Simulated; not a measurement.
# Mg4Ni4Ge4, PBE: a self-consistent calculation at fixed positions

Program: an electronic-structure code (development build), plane waves with its own PAW datasets. The cell is a slab in vacuum. It was generated, and needn't be a real material.

## Input

Lengths are in Å, energies in eV and positions fractional. Keys for the starting density, mixing and convergence are left out.

```yaml
crystal:
  lattice:
    - [4.155827, 0.0, 0.0]
    - [0.093985, 7.144624, 0.0]
    - [0.0, 0.0, 13.576069]
  atoms:
    - { symbol: Mg, position: [0.276744, 0.69224, 0.124492] }
    - { symbol: Mg, position: [0.774497, 0.201735, 0.354654] }
    - { symbol: Mg, position: [0.26339, 0.839995, 0.358347] }
    - { symbol: Mg, position: [0.769693, 0.329446, 0.121513] }
    - { symbol: Ni, position: [0.258518, 0.469452, 0.283452] }
    - { symbol: Ni, position: [0.756398, 0.955117, 0.194437] }
    - { symbol: Ni, position: [0.244171, 0.053341, 0.050899] }
    - { symbol: Ni, position: [0.785477, 0.589067, 0.42504] }
    - { symbol: Ge, position: [0.237151, 0.135407, 0.219107] }
    - { symbol: Ge, position: [0.759017, 0.645291, 0.260715] }
    - { symbol: Ge, position: [0.27241, 0.408979, 0.456489] }
    - { symbol: Ge, position: [0.734564, 0.874203, 0.022218] }
kpoints:
  mp_grid: { grid: [4, 3, 1], shift: [0.5, 0.0, 0.0] }
magnetization:
  spin_polarized: false
scf:
  occupations: { method: fermi_dirac }
  lower_state_search: "off"
hamiltonian:
  pseudopotentials: { kind: paw }
  xc: pbe
basis:
  ecutwfc: 420
```

## Result

- Free energy: -48233.1771 eV per cell, -4019.4314 eV per atom (its zero depends on the PAW datasets)
- Energy extrapolated to zero smearing: -48233.0231 eV per cell
- Valence electrons: 168
- k-points at the start of the run: 6
- Spin: not polarised

Electrons near each atom are the smooth valence density's integral over a sphere (radii in Å: Mg 1.40, Ni 1.38, Ge 1.40). The spheres may overlap, only waves up to 11 Å⁻¹ are summed, and the values aren't ionic charges.

| Atom | Electrons |
|---|---|
| Mg 1 | 8.95 |
| Mg 2 | 8.86 |
| Mg 3 | 8.83 |
| Mg 4 | 8.79 |
| Ni 5 | 17.75 |
| Ni 6 | 17.76 |
| Ni 7 | 17.49 |
| Ni 8 | 17.54 |
| Ge 9 | 13.16 |
| Ge 10 | 13.24 |
| Ge 11 | 12.84 |
| Ge 12 | 12.85 |

Long-wave Fourier components of the smooth valence density, as the integral over the cell of the density times exp(-iG·r), in electrons:

| h k l | d, Å | Re | Im |
|---|---|---|---|
| 0 0 1 | 13.576 | 7.35 | -109 |
| 0 1 0 | 7.145 | 0.13 | 7.18 |
| 0 0 2 | 6.788 | -10.1 | -0.91 |
| 0 1 1 | 6.322 | 51.2 | 5.81 |
| 0 1 -1 | 6.322 | 44.8 | -0.14 |
| 0 1 2 | 4.921 | 0.88 | -32.1 |
| 0 1 -2 | 4.921 | 7.98 | 36.2 |
| 0 0 3 | 4.525 | 4.52 | -18.8 |
| 1 0 0 | 4.155 | 2.86 | -0.31 |
| 1 0 1 | 3.974 | -1.97 | -3.00 |
| 1 0 -1 | 3.974 | -2.24 | 2.22 |
| 0 1 3 | 3.823 | 8.61 | 7.70 |
| 0 1 -3 | 3.823 | 5.70 | 5.14 |
| 1 1 0 | 3.613 | -21.9 | 0.63 |

This state isn't known to be the ground state. Spin polarisation was switched off, and a magnetic state may lie much lower.
